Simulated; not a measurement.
# Ba2Ti2O6, r2SCAN +U: a self-consistent calculation at fixed positions

Program: an electronic-structure code (development build), plane waves with its own PAW datasets. The cell matches entry 1513252 of the Crystallography Open Database, at 0.996 times its volume per atom.

## Input

Lengths are in Å, energies in eV and positions fractional. Keys for the starting density, mixing and convergence are left out.

```yaml
crystal:
  lattice:
    - [3.98530786, 3.98530786, 0.0]
    - [0.0, 3.98530786, 4.03594189]
    - [3.98530786, 0.0, 4.03594189]
  atoms:
    - { symbol: Ba, position: [0.0, 0.0, 0.0] }
    - { symbol: Ba, position: [0.5, 0.5, 0.5] }
    - { symbol: Ti, position: [0.262, 0.238, 0.238] }
    - { symbol: Ti, position: [0.762, 0.738, 0.738] }
    - { symbol: O, position: [0.4785, 0.0215, 0.0215] }
    - { symbol: O, position: [0.9785, 0.5215, 0.5215] }
    - { symbol: O, position: [0.4835, 0.0165, 0.5165] }
    - { symbol: O, position: [0.9835, 0.5165, 0.0165] }
    - { symbol: O, position: [0.4835, 0.5165, 0.0165] }
    - { symbol: O, position: [0.9835, 0.0165, 0.5165] }
kpoints:
  mp_grid: { grid: [4, 4, 4], shift: [0.0, 0.0, 0.0] }
magnetization:
  spin_polarized: true
scf:
  occupations: { method: methfessel_paxton, width: 0.1744 }
hamiltonian:
  pseudopotentials: { kind: paw }
  xc: r2scan
  hubbard:
    projectors: all-electron-ortho-atomic
    sites: [{ species: Ti, l: d, u_eff: 6.25 }]
basis:
  ecutwfc: 500
```

## Result

- Free energy: -20356.9792 eV per cell, -2035.6979 eV per atom (its zero depends on the PAW datasets)
- Energy extrapolated to zero smearing: -20356.9792 eV per cell
- Valence electrons: 80
- k-points at the start of the run: 13
- Spin: collinear, with every site's spin moment under 0.01 μB

Electrons near each atom are the smooth valence density's integral over a sphere (radii in Å: Ba 1.40, Ti 1.40, O 0.95). The spheres may overlap, only waves up to 11 Å⁻¹ are summed, and the values aren't ionic charges.

| Atom | Electrons |
|---|---|
| Ba 1 | 7.45 |
| Ba 2 | 7.45 |
| Ti 3 | 11.83 |
| Ti 4 | 11.83 |
| O 5 | 5.83 |
| O 6 | 5.83 |
| O 7 | 5.78 |
| O 8 | 5.78 |
| O 9 | 5.78 |
| O 10 | 5.78 |

Long-wave Fourier components of the smooth valence density, as its integral over the cell times exp(-iG·r), in electrons:

| h k l | d, Å | Re | Im |
|---|---|---|---|
| 0 1 1 | 4.036 | -16.7 | -1.09 |
| 1 1 0 | 3.985 | -16.8 | 0.00 |
| 1 0 1 | 3.985 | -16.8 | 0.00 |
| 1 0 -1 | 2.836 | 11.0 | -4.46 |
| 1 1 2 | 2.836 | 11.0 | 4.46 |
| 1 2 1 | 2.836 | 11.0 | 4.46 |
| 1 -1 0 | 2.836 | 11.0 | -4.46 |
| 0 1 -1 | 2.818 | 10.6 | 0.00 |
| 2 1 1 | 2.818 | 10.6 | 0.00 |
| 0 2 0 | 2.311 | 14.0 | -6.76 |
| 0 0 2 | 2.311 | 14.0 | -6.76 |
| 2 0 0 | 2.311 | 14.0 | 6.76 |
| 2 2 2 | 2.311 | 14.0 | -6.76 |
| 0 2 2 | 2.018 | 27.7 | -5.49 |

This state isn't known to be the ground state.
